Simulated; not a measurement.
# Li2Ca2N2, r2SCAN: a self-consistent calculation at fixed positions

Program: an electronic-structure code (development build), plane waves with its own PAW datasets. The cell is a known structure type with other elements put in, at an estimated volume, with no exact symmetry. It was generated, and needn't be a real material. It carries a charge of +2 e.

## Input

Lengths are in Å, energies in eV and positions fractional. Keys for the starting density, mixing and convergence are left out.

```yaml
crystal:
  lattice:
    - [3.44502478, 0.01797629, 0.00026225]
    - [0.01797629, 3.47182939, -0.03238404]
    - [0.00055517, -0.06855928, 7.37421588]
  atoms:
    - { symbol: Li, position: [0.008942, 0.492939, 0.085606] }
    - { symbol: Li, position: [0.520022, 0.973705, 0.930019] }
    - { symbol: Ca, position: [0.991509, 0.475817, 0.644439] }
    - { symbol: Ca, position: [0.510353, 0.993355, 0.361428] }
    - { symbol: "N", position: [0.005069, 0.52287, 0.342516] }
    - { symbol: "N", position: [0.489124, 0.00569, 0.672994] }
kpoints:
  mp_grid: { grid: [5, 5, 3], shift: [0.5, 0.0, 0.0] }
magnetization:
  spin_polarized: false
scf:
  occupations: { method: gaussian, width: 0.252 }
  lower_state_search: "off"
hamiltonian:
  pseudopotentials: { kind: paw }
  xc: r2scan
total_charge: 2
basis:
  ecutwfc: 500
```

## Result

- Free energy: -4836.8262 eV per cell, -806.1377 eV per atom (its zero depends on the PAW datasets)
- Energy extrapolated to zero smearing: -4836.7264 eV per cell
- Valence electrons: 34
- k-points at the start of the run: 38
- Spin: not polarised

Electrons near each atom are the smooth valence density's integral over a sphere (radii in Å: Li 1.40, Ca 1.40, N 1.02). The spheres may overlap, only waves up to 11 Å⁻¹ are summed, and the values aren't ionic charges.

| Atom | Electrons |
|---|---|
| Li 1 | 2.79 |
| Li 2 | 2.76 |
| Ca 3 | 8.59 |
| Ca 4 | 8.57 |
| N 5 | 4.57 |
| N 6 | 4.54 |

Long-wave Fourier components of the smooth valence density, as the integral over the cell of the density times exp(-iG·r), in electrons:

| h k l | d, Å | Re | Im |
|---|---|---|---|
| 0 0 1 | 7.373 | -11.5 | 0.22 |
| 0 0 2 | 3.687 | -4.71 | 0.31 |
| 0 1 0 | 3.471 | 0.06 | -0.04 |
| 1 0 0 | 3.445 | 0.04 | 0.47 |
| 0 1 -1 | 3.163 | -1.13 | 1.46 |
| 1 0 1 | 3.121 | -0.21 | 0.91 |
| 1 0 -1 | 3.121 | -0.24 | -1.21 |
| 0 1 1 | 3.118 | 1.41 | -0.71 |
| 0 1 -2 | 2.551 | 1.76 | -7.25 |
| 1 0 2 | 2.517 | -0.53 | -7.25 |
| 1 0 -2 | 2.517 | 0.22 | 7.48 |
| 0 1 2 | 2.504 | -1.49 | 7.50 |
| 1 1 0 | 2.458 | -18.1 | -0.47 |
| 0 0 3 | 2.458 | 13.8 | -1.26 |

This state isn't known to be the ground state.
